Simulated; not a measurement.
# Nd2F2S2Tl3Sb3, PBE: a self-consistent calculation at fixed positions

Program: an electronic-structure code (development build), plane waves with its own PAW datasets. The cell is a stack of two films. It was generated, and needn't be a real material.

## Input

Lengths are in Å, energies in eV and positions fractional. Keys for the starting density, mixing and convergence are left out.

```yaml
crystal:
  lattice:
    - [3.988715, 0.009284, 0.006397]
    - [0.009284, 3.996674, 0.006728]
    - [0.031276, 0.032895, 19.423525]
  atoms:
    - { symbol: Nd, position: [0.137258, 0.125143, 0.257297] }
    - { symbol: Nd, position: [0.641851, 0.634615, 0.096357] }
    - { symbol: F, position: [0.593567, 0.094681, 0.187314] }
    - { symbol: F, position: [0.091006, 0.568457, 0.183042] }
    - { symbol: S, position: [0.120056, 0.105054, 0.066019] }
    - { symbol: S, position: [0.632175, 0.572009, 0.317256] }
    - { symbol: Tl, position: [0.978704, 0.842159, 0.518795] }
    - { symbol: Tl, position: [0.994042, 0.810699, 0.711994] }
    - { symbol: Tl, position: [0.999838, 0.813122, 0.916781] }
    - { symbol: Sb, position: [0.444878, 0.284984, 0.424303] }
    - { symbol: Sb, position: [0.451606, 0.323343, 0.607564] }
    - { symbol: Sb, position: [0.508271, 0.295096, 0.820683] }
kpoints:
  mp_grid: { grid: [5, 5, 1], shift: [0.5, 0.5, 0.0] }
magnetization:
  spin_polarized: false
scf:
  occupations: { method: fermi_dirac }
  lower_state_search: "off"
hamiltonian:
  pseudopotentials: { kind: paw }
  xc: pbe
basis:
  ecutwfc: 420
```

## Result

- Free energy: -71874.7685 eV per cell, -5989.5640 eV per atom (its zero depends on the PAW datasets)
- Energy extrapolated to zero smearing: -71874.0504 eV per cell
- Valence electrons: 138
- k-points at the start of the run: 13
- Spin: not polarised

Electrons near each atom are the smooth valence density's integral over a sphere (radii in Å: Nd 1.40, F 0.96, S 1.32, Tl 1.40, Sb 1.40). The spheres may overlap, only waves up to 11 Å⁻¹ are summed, and the values aren't ionic charges.

| Atom | Electrons |
|---|---|
| Nd 1 | 11.51 |
| Nd 2 | 11.47 |
| F 3 | 6.73 |
| F 4 | 6.73 |
| S 5 | 5.38 |
| S 6 | 5.37 |
| Tl 7 | 11.24 |
| Tl 8 | 11.19 |
| Tl 9 | 11.19 |
| Sb 10 | 12.97 |
| Sb 11 | 12.92 |
| Sb 12 | 12.90 |

Long-wave Fourier components of the smooth valence density, as its integral over the cell times exp(-iG·r), in electrons:

| h k l | d, Å | Re | Im |
|---|---|---|---|
| 0 0 1 | 19.423 | -3.84 | -5.85 |
| 0 0 2 | 9.712 | -8.07 | -9.92 |
| 0 0 3 | 6.474 | -19.2 | 3.72 |
| 0 0 4 | 4.856 | -6.81 | 2.13 |
| 0 1 0 | 3.997 | 0.93 | -8.09 |
| 1 0 0 | 3.989 | -4.21 | -4.44 |
| 0 1 1 | 3.917 | -4.19 | 12.8 |
| 0 1 -1 | 3.912 | 5.77 | 12.3 |
| 1 0 1 | 3.910 | 6.48 | 7.98 |
| 1 0 -1 | 3.905 | 9.98 | 5.81 |
| 0 0 5 | 3.885 | -1.18 | -9.17 |
| 0 1 2 | 3.700 | 7.71 | 10.7 |
| 1 0 2 | 3.694 | 2.54 | -0.87 |
| 0 1 -2 | 3.692 | -8.96 | 5.96 |

This state isn't known to be the ground state.
